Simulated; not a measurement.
# LaS2Rb, a composed functional: a self-consistent calculation at fixed positions

Program: an electronic-structure code (development build), plane waves with its own PAW datasets. The cell matches entry 4030785 of the Crystallography Open Database, at 1.032 times its volume per atom.

## Input

Lengths are in Å, energies in eV and positions fractional. Keys for the starting density, mixing and convergence are left out.

```yaml
crystal:
  lattice:
    - [4.341687, 0.0, 0.0]
    - [-2.170843, 3.760016, 0.0]
    - [-2.170843, 1.253339, 7.724615]
  atoms:
    - { symbol: La, position: [0.5, 0.5, 0.5] }
    - { symbol: S, position: [0.2337, 0.7663, 0.7011] }
    - { symbol: S, position: [0.7663, 0.2337, 0.2989] }
    - { symbol: Rb, position: [0.0, 0.0, 0.0] }
kpoints:
  mp_grid: { grid: [3, 3, 2], shift: [0, 0, 0] }
magnetization:
  spin_polarized: false
scf:
  occupations: { method: gaussian, width: 0.1885 }
hamiltonian:
  pseudopotentials: { kind: paw }
  xc: { exchange: pbe, correlation: pbe, exx: { coeff: 0.295 } }
basis:
  ecutwfc: 420
```

## Result

The hybrid ran on the mesh above. Its free energy and density were then corrected to a 5×5×3 mesh, by adding the change that a PBE run showed between the two meshes.

- Free energy: -11338.2222 eV per cell, -2834.5555 eV per atom (its zero depends on the PAW datasets)
- Valence electrons: 32
- k-points at the start of the run: 8
- Spin: not polarised

Electrons near each atom are the smooth valence density's integral over a sphere (radii in Å: La 1.40, S 1.32, Rb 1.40). The spheres may overlap, only waves up to 11 Å⁻¹ are summed, and the values aren't ionic charges.

| Atom | Electrons |
|---|---|
| La 1 | 8.05 |
| S 2 | 5.36 |
| S 3 | 5.36 |
| Rb 4 | 7.47 |

Long-wave Fourier components of the smooth valence density, as its integral over the cell times exp(-iG·r), in electrons:

| h k l | d, Å | Re | Im |
|---|---|---|---|
| 0 0 1 | 7.725 | -4.65 | 0.00 |
| 0 0 2 | 3.862 | 4.76 | 0.00 |
| 1 0 0 | 3.712 | 0.72 | 0.00 |
| 1 -1 -1 | 3.712 | 0.72 | 0.00 |
| 0 1 0 | 3.712 | 0.72 | 0.00 |
| 1 0 -1 | 3.576 | 3.29 | 0.00 |
| 1 -1 0 | 3.576 | 3.29 | 0.00 |
| 0 1 1 | 3.576 | 3.29 | 0.00 |
| 1 0 1 | 3.154 | 14.2 | 0.00 |
| 1 -1 -2 | 3.154 | 14.2 | 0.00 |
| 0 1 -1 | 3.154 | 14.2 | 0.00 |
| 1 0 -2 | 2.920 | 2.76 | 0.00 |
| 1 -1 1 | 2.920 | 2.76 | 0.00 |
| 0 1 2 | 2.920 | 2.76 | 0.00 |

This state isn't known to be the ground state.
